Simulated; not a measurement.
# Ir4O8Zn2, r2SCAN: a self-consistent calculation at fixed positions

Program: an electronic-structure code (development build), plane waves with its own PAW datasets. The cell is a known structure type with other elements put in, then strained and with its atoms displaced. It was generated, and needn't be a real material.

## Input

Lengths are in Å, energies in eV and positions fractional. Keys for the starting density, mixing and convergence are left out.

```yaml
crystal:
  lattice:
    - [0.080209, 4.257658, 4.229503]
    - [4.177391, 0.045821, 4.263891]
    - [4.187849, 4.302504, 0.035363]
  atoms:
    - { symbol: Ir, position: [0.579397, 0.598623, 0.624302] }
    - { symbol: Ir, position: [0.101729, 0.677725, 0.611233] }
    - { symbol: Ir, position: [0.623478, 0.617068, 0.144421] }
    - { symbol: Ir, position: [0.597136, 0.156343, 0.569098] }
    - { symbol: O, position: [0.361383, 0.390933, 0.373894] }
    - { symbol: O, position: [0.37859, 0.87028, 0.877668] }
    - { symbol: O, position: [0.403291, 0.366798, 0.881622] }
    - { symbol: O, position: [0.841034, 0.352416, 0.863833] }
    - { symbol: O, position: [0.826831, 0.424592, 0.331713] }
    - { symbol: O, position: [0.848882, 0.871313, 0.836707] }
    - { symbol: O, position: [0.354285, 0.83298, 0.415071] }
    - { symbol: O, position: [0.886403, 0.846406, 0.40355] }
    - { symbol: Zn, position: [0.972362, 0.037191, 0.004823] }
    - { symbol: Zn, position: [0.244843, 0.235206, 0.272969] }
kpoints:
  mp_grid: { grid: [4, 4, 4], shift: [0.0, 0.0, 0.0] }
magnetization:
  spin_polarized: false
scf:
  occupations: { method: tetrahedron }
  lower_state_search: "off"
hamiltonian:
  pseudopotentials: { kind: paw }
  xc: r2scan
basis:
  ecutwfc: 500
```

## Result

- Free energy: -58973.3103 eV per cell, -4212.3793 eV per atom (its zero depends on the PAW datasets)
- Valence electrons: 140
- k-points at the start of the run: 36
- Spin: not polarised

Electrons near each atom are the smooth valence density's integral over a sphere (radii in Å: Ir 1.40, O 0.95, Zn 1.40). The spheres may overlap, only waves up to 11 Å⁻¹ are summed, and the values aren't ionic charges.

| Atom | Electrons |
|---|---|
| Ir 1 | 17.05 |
| Ir 2 | 17.47 |
| Ir 3 | 17.12 |
| Ir 4 | 16.52 |
| O 5 | 5.93 |
| O 6 | 5.68 |
| O 7 | 5.91 |
| O 8 | 5.89 |
| O 9 | 6.12 |
| O 10 | 5.91 |
| O 11 | 6.11 |
| O 12 | 5.86 |
| Zn 13 | 12.83 |
| Zn 14 | 11.98 |

Long-wave Fourier components of the smooth valence density, as its integral over the cell times exp(-iG·r), in electrons:

| h k l | d, Å | Re | Im |
|---|---|---|---|
| 1 1 1 | 4.923 | -12.8 | -9.26 |
| 0 0 1 | 4.867 | -16.4 | 4.81 |
| 0 1 0 | 4.851 | -11.3 | 7.95 |
| 1 0 0 | 4.798 | -13.9 | 9.21 |
| 1 0 1 | 4.256 | 5.32 | 4.67 |
| 1 1 0 | 4.229 | 12.0 | -0.09 |
| 0 1 1 | 4.141 | -1.70 | -1.69 |
| 1 1 2 | 3.001 | 15.5 | 4.23 |
| 0 1 -1 | 3.000 | 17.0 | -6.89 |
| 2 1 1 | 3.000 | 18.3 | -5.46 |
| 1 2 1 | 2.984 | 18.8 | -19.1 |
| 1 -1 0 | 2.937 | 18.0 | -7.04 |
| 1 0 -1 | 2.934 | 15.5 | 4.56 |
| 2 1 2 | 2.578 | 15.5 | -19.0 |

This state isn't known to be the ground state.
